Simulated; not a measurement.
# Cs4Au4Te4, a composed functional: a self-consistent calculation at fixed positions

Program: an electronic-structure code (development build), plane waves with its own PAW datasets. The cell is a slab in vacuum. It was generated, and needn't be a real material.

## Input

Lengths are in Å, energies in eV and positions fractional. Keys for the starting density, mixing and convergence are left out.

```yaml
crystal:
  lattice:
    - [5.143542, 0.0, 0.0]
    - [0.669887, 7.036909, 0.0]
    - [0.0, 0.0, 20.051503]
  atoms:
    - { symbol: Cs, position: [0.494739, 0.703437, 0.03889] }
    - { symbol: Cs, position: [0.506318, 0.730906, 0.354297] }
    - { symbol: Cs, position: [0.512292, 0.304678, 0.197354] }
    - { symbol: Cs, position: [0.510085, 0.327367, 0.510736] }
    - { symbol: Au, position: [0.003763, 0.026799, 0.273156] }
    - { symbol: Au, position: [0.025752, 0.027584, 0.595038] }
    - { symbol: Au, position: [0.993694, 0.008574, 0.117077] }
    - { symbol: Au, position: [0.011513, 0.030521, 0.433322] }
    - { symbol: Te, position: [0.005526, 0.303959, 0.03992] }
    - { symbol: Te, position: [0.020362, 0.319626, 0.355069] }
    - { symbol: Te, position: [0.016543, 0.717105, 0.198383] }
    - { symbol: Te, position: [0.008948, 0.745212, 0.512648] }
kpoints:
  mp_grid: { grid: [4, 3, 1], shift: [0.5, 0.5, 0.0] }
magnetization:
  spin_polarized: false
scf:
  occupations: { method: cold, width: 0.0313 }
  lower_state_search: "off"
hamiltonian:
  pseudopotentials: { kind: paw }
  xc:
    exchange: { pbe: { weight: 1.0, kappa: 1.286, mu: 0.2328 } }
    correlation: pbesol
basis:
  ecutwfc: 420
```

## Result

- Free energy: -103644.1337 eV per cell, -8637.0111 eV per atom (its zero depends on the PAW datasets)
- Energy extrapolated to zero smearing: -103644.1335 eV per cell
- Valence electrons: 176
- k-points at the start of the run: 6
- Spin: not polarised

Electrons near each atom are the smooth valence density's integral over a sphere (radii in Å: Cs 1.40, Au 1.40, Te 1.40). The spheres may overlap, only waves up to 11 Å⁻¹ are summed, and the values aren't ionic charges.

| Atom | Electrons |
|---|---|
| Cs 1 | 6.69 |
| Cs 2 | 6.71 |
| Cs 3 | 6.71 |
| Cs 4 | 6.70 |
| Au 5 | 17.87 |
| Au 6 | 17.75 |
| Au 7 | 17.88 |
| Au 8 | 17.92 |
| Te 9 | 14.12 |
| Te 10 | 14.21 |
| Te 11 | 14.18 |
| Te 12 | 14.17 |

Long-wave Fourier components of the smooth valence density, as its integral over the cell times exp(-iG·r), in electrons:

| h k l | d, Å | Re | Im |
|---|---|---|---|
| 0 0 1 | 20.052 | -29.2 | -75.1 |
| 0 0 2 | 10.026 | 22.3 | -22.5 |
| 0 1 0 | 7.037 | 45.6 | -7.56 |
| 0 0 3 | 6.684 | -7.63 | -4.09 |
| 0 1 1 | 6.640 | -22.8 | -17.4 |
| 0 1 -1 | 6.640 | -16.2 | 9.97 |
| 0 1 2 | 5.760 | 7.60 | -18.0 |
| 0 1 -2 | 5.760 | -8.58 | 11.4 |
| 1 0 0 | 5.120 | 92.1 | -6.78 |
| 0 0 4 | 5.013 | 1.19 | -19.4 |
| 1 0 1 | 4.961 | -21.1 | -33.3 |
| 1 0 -1 | 4.961 | -18.9 | 41.3 |
| 0 1 3 | 4.846 | -19.1 | -18.9 |
| 0 1 -3 | 4.846 | 4.48 | -29.3 |

This state isn't known to be the ground state.
